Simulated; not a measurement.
# Na4Mg2Pb2, PBE: a self-consistent calculation at fixed positions

Program: an electronic-structure code (development build), plane waves with its own PAW datasets. The cell is strained, with displaced atoms. It was generated, and needn't be a real material.

## Input

Lengths are in Å, energies in eV and positions fractional. Keys for the starting density, mixing and convergence are left out.

```yaml
crystal:
  lattice:
    - [4.905964, -0.110503, 0.050181]
    - [-2.54868, 4.412069, -0.191073]
    - [0.099881, -0.381482, 10.491152]
  atoms:
    - { symbol: Na, position: [0.323867, 0.656798, 0.583172] }
    - { symbol: Na, position: [0.669471, 0.341608, 0.078298] }
    - { symbol: Na, position: [0.322582, 0.645389, 0.91577] }
    - { symbol: Na, position: [0.663869, 0.318725, 0.41737] }
    - { symbol: Mg, position: [0.007695, 0.985306, 0.247213] }
    - { symbol: Mg, position: [0.997164, 0.004833, 0.742058] }
    - { symbol: Pb, position: [0.329291, 0.683072, 0.253945] }
    - { symbol: Pb, position: [0.670351, 0.329226, 0.743379] }
kpoints:
  mp_grid: { grid: [4, 4, 2], shift: [0.5, 0.0, 0.0] }
magnetization:
  spin_polarized: false
scf:
  occupations: { method: fermi_dirac }
  lower_state_search: "off"
hamiltonian:
  pseudopotentials: { kind: paw }
  xc: pbe
basis:
  ecutwfc: 420
```

## Result

- Free energy: -33607.0468 eV per cell, -4200.8809 eV per atom (its zero depends on the PAW datasets)
- Energy extrapolated to zero smearing: -33607.0341 eV per cell
- Valence electrons: 84
- k-points at the start of the run: 16
- Spin: not polarised

Electrons near each atom are the smooth valence density's integral over a sphere (radii in Å: Na 1.40, Mg 1.40, Pb 1.40). The spheres may overlap, only waves up to 11 Å⁻¹ are summed, and the values aren't ionic charges.

| Atom | Electrons |
|---|---|
| Na 1 | 8.28 |
| Na 2 | 8.26 |
| Na 3 | 8.26 |
| Na 4 | 8.28 |
| Mg 5 | 8.92 |
| Mg 6 | 8.91 |
| Pb 7 | 12.19 |
| Pb 8 | 12.18 |

Long-wave Fourier components of the smooth valence density, as its integral over the cell times exp(-iG·r), in electrons:

| h k l | d, Å | Re | Im |
|---|---|---|---|
| 0 0 1 | 10.468 | -1.11 | 0.28 |
| 0 0 2 | 5.234 | -23.6 | -1.26 |
| 1 -1 0 | 4.351 | -10.4 | -0.81 |
| 0 1 0 | 4.345 | -8.83 | -0.06 |
| 1 0 0 | 4.192 | -7.54 | -0.70 |
| 0 1 -1 | 4.122 | -7.60 | 1.79 |
| 1 -1 1 | 4.094 | 2.99 | 0.77 |
| 1 -1 -1 | 3.945 | -0.64 | -1.07 |
| 1 0 -1 | 3.920 | 4.78 | -0.23 |
| 0 1 1 | 3.912 | 4.71 | -1.28 |
| 1 0 1 | 3.864 | -4.14 | 0.30 |
| 0 0 3 | 3.489 | 2.88 | 0.14 |
| 0 1 -2 | 3.471 | -14.7 | -1.04 |
| 1 -1 2 | 3.435 | -13.4 | -0.38 |

This state isn't known to be the ground state.
